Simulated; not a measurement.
# FeZn17O18, r2SCAN: a self-consistent calculation at fixed positions

Program: an electronic-structure code (development build), plane waves with its own PAW datasets. The cell is a crystal's, with a point defect. It was generated, and needn't be a real material.

## Input

Lengths are in Å, energies in eV and positions fractional. Keys for the starting density, mixing and convergence are left out.

```yaml
crystal:
  lattice:
    - [9.67936045, 0.0, 0.0]
    - [-4.83968023, 8.38257204, 0.0]
    - [0.0, 0.0, 5.21072238]
  atoms:
    - { symbol: Fe, position: [0.111111111, 0.888888889, 0.0], spin: 4.0 }
    - { symbol: Zn, position: [0.111111111, 0.222222222, 0.0] }
    - { symbol: Zn, position: [0.111111111, 0.555555556, 0.0] }
    - { symbol: Zn, position: [0.444444444, 0.888888889, 0.0] }
    - { symbol: Zn, position: [0.444444444, 0.222222222, 0.0] }
    - { symbol: Zn, position: [0.444444444, 0.555555556, 0.0] }
    - { symbol: Zn, position: [0.777777778, 0.888888889, 0.0] }
    - { symbol: Zn, position: [0.777777778, 0.222222222, 0.0] }
    - { symbol: Zn, position: [0.777777778, 0.555555556, 0.0] }
    - { symbol: Zn, position: [0.222222222, 0.777777778, 0.5] }
    - { symbol: Zn, position: [0.222222222, 0.111111111, 0.5] }
    - { symbol: Zn, position: [0.222222222, 0.444444444, 0.5] }
    - { symbol: Zn, position: [0.555555556, 0.777777778, 0.5] }
    - { symbol: Zn, position: [0.555555556, 0.111111111, 0.5] }
    - { symbol: Zn, position: [0.555555556, 0.444444444, 0.5] }
    - { symbol: Zn, position: [0.888888889, 0.777777778, 0.5] }
    - { symbol: Zn, position: [0.888888889, 0.111111111, 0.5] }
    - { symbol: Zn, position: [0.888888889, 0.444444444, 0.5] }
    - { symbol: O, position: [0.111111111, 0.888888889, 0.379] }
    - { symbol: O, position: [0.111111111, 0.222222222, 0.379] }
    - { symbol: O, position: [0.111111111, 0.555555556, 0.379] }
    - { symbol: O, position: [0.444444444, 0.888888889, 0.379] }
    - { symbol: O, position: [0.444444444, 0.222222222, 0.379] }
    - { symbol: O, position: [0.444444444, 0.555555556, 0.379] }
    - { symbol: O, position: [0.777777778, 0.888888889, 0.379] }
    - { symbol: O, position: [0.777777778, 0.222222222, 0.379] }
    - { symbol: O, position: [0.777777778, 0.555555556, 0.379] }
    - { symbol: O, position: [0.222222222, 0.777777778, 0.879] }
    - { symbol: O, position: [0.222222222, 0.111111111, 0.879] }
    - { symbol: O, position: [0.222222222, 0.444444444, 0.879] }
    - { symbol: O, position: [0.555555556, 0.777777778, 0.879] }
    - { symbol: O, position: [0.555555556, 0.111111111, 0.879] }
    - { symbol: O, position: [0.555555556, 0.444444444, 0.879] }
    - { symbol: O, position: [0.888888889, 0.777777778, 0.879] }
    - { symbol: O, position: [0.888888889, 0.111111111, 0.879] }
    - { symbol: O, position: [0.888888889, 0.444444444, 0.879] }
kpoints:
  mp_grid: { grid: [2, 2, 4], shift: [0.0, 0.0, 0.5] }
magnetization:
  spin_polarized: true
scf:
  occupations: { method: fermi_dirac }
hamiltonian:
  pseudopotentials: { kind: paw }
  xc: r2scan
basis:
  ecutwfc: 500
```

## Result

- Free energy: -71267.9965 eV per cell, -1979.6666 eV per atom (its zero depends on the PAW datasets)
- Energy extrapolated to zero smearing: -71267.9648 eV per cell
- Valence electrons: 328
- k-points at the start of the run: 8 (the crystal's symmetry wasn't imposed)
- Spin: collinear

Electrons near each atom are the smooth valence density's integral over a sphere (radii in Å: Fe 1.40, Zn 1.40, O 0.95). The spheres may overlap, only waves up to 11 Å⁻¹ are summed, and the values aren't ionic charges. The spin moments are the program's own, from other spheres that don't overlap.

| Atom | Electrons | Spin moment, μB |
|---|---|---|
| Fe 1 | 15.82 | 3.39 |
| Zn 2 | 11.88 | 0.00 |
| Zn 3 | 11.88 | 0.00 |
| Zn 4 | 11.88 | 0.00 |
| Zn 5 | 11.88 | 0.00 |
| Zn 6 | 11.88 | 0.00 |
| Zn 7 | 11.88 | 0.00 |
| Zn 8 | 11.88 | 0.00 |
| Zn 9 | 11.88 | 0.00 |
| Zn 10 | 11.88 | 0.01 |
| Zn 11 | 11.89 | 0.01 |
| Zn 12 | 11.89 | 0.00 |
| Zn 13 | 11.89 | 0.00 |
| Zn 14 | 11.89 | 0.00 |
| Zn 15 | 11.89 | 0.00 |
| Zn 16 | 11.89 | 0.01 |
| Zn 17 | 11.89 | 0.00 |
| Zn 18 | 11.89 | 0.00 |
| O 19 | 5.77 | 0.08 |
| O 20 | 5.76 | 0.00 |
| O 21 | 5.76 | 0.00 |
| O 22 | 5.76 | 0.00 |
| O 23 | 5.76 | 0.00 |
| O 24 | 5.76 | 0.00 |
| O 25 | 5.76 | 0.00 |
| O 26 | 5.76 | 0.00 |
| O 27 | 5.76 | 0.00 |
| O 28 | 5.77 | 0.09 |
| O 29 | 5.77 | 0.09 |
| O 30 | 5.76 | 0.00 |
| O 31 | 5.76 | 0.00 |
| O 32 | 5.76 | 0.00 |
| O 33 | 5.76 | 0.01 |
| O 34 | 5.77 | 0.09 |
| O 35 | 5.76 | 0.00 |
| O 36 | 5.76 | 0.00 |

Long-wave Fourier components of the smooth valence density, as its integral over the cell times exp(-iG·r), in electrons:

| h k l | d, Å | Re | Im |
|---|---|---|---|
| 1 -1 0 | 8.383 | 0.65 | -3.71 |
| 0 1 0 | 8.383 | 2.89 | 2.42 |
| 1 0 0 | 8.383 | 2.89 | -2.42 |
| 0 0 1 | 5.211 | 3.52 | -0.02 |
| 1 -2 0 | 4.840 | -1.74 | -3.02 |
| 2 -1 0 | 4.840 | -1.74 | -3.02 |
| 1 1 0 | 4.840 | 3.46 | 0.00 |
| 1 -1 1 | 4.425 | 0.59 | -3.37 |
| 1 -1 -1 | 4.425 | 0.59 | -3.32 |
| 0 1 1 | 4.425 | 2.60 | 2.17 |
| 0 1 -1 | 4.425 | 2.60 | 2.19 |
| 1 0 1 | 4.425 | 2.60 | -2.19 |
| 1 0 -1 | 4.425 | 2.60 | -2.17 |
| 2 -2 0 | 4.191 | -3.15 | -1.12 |

This state isn't known to be the ground state.
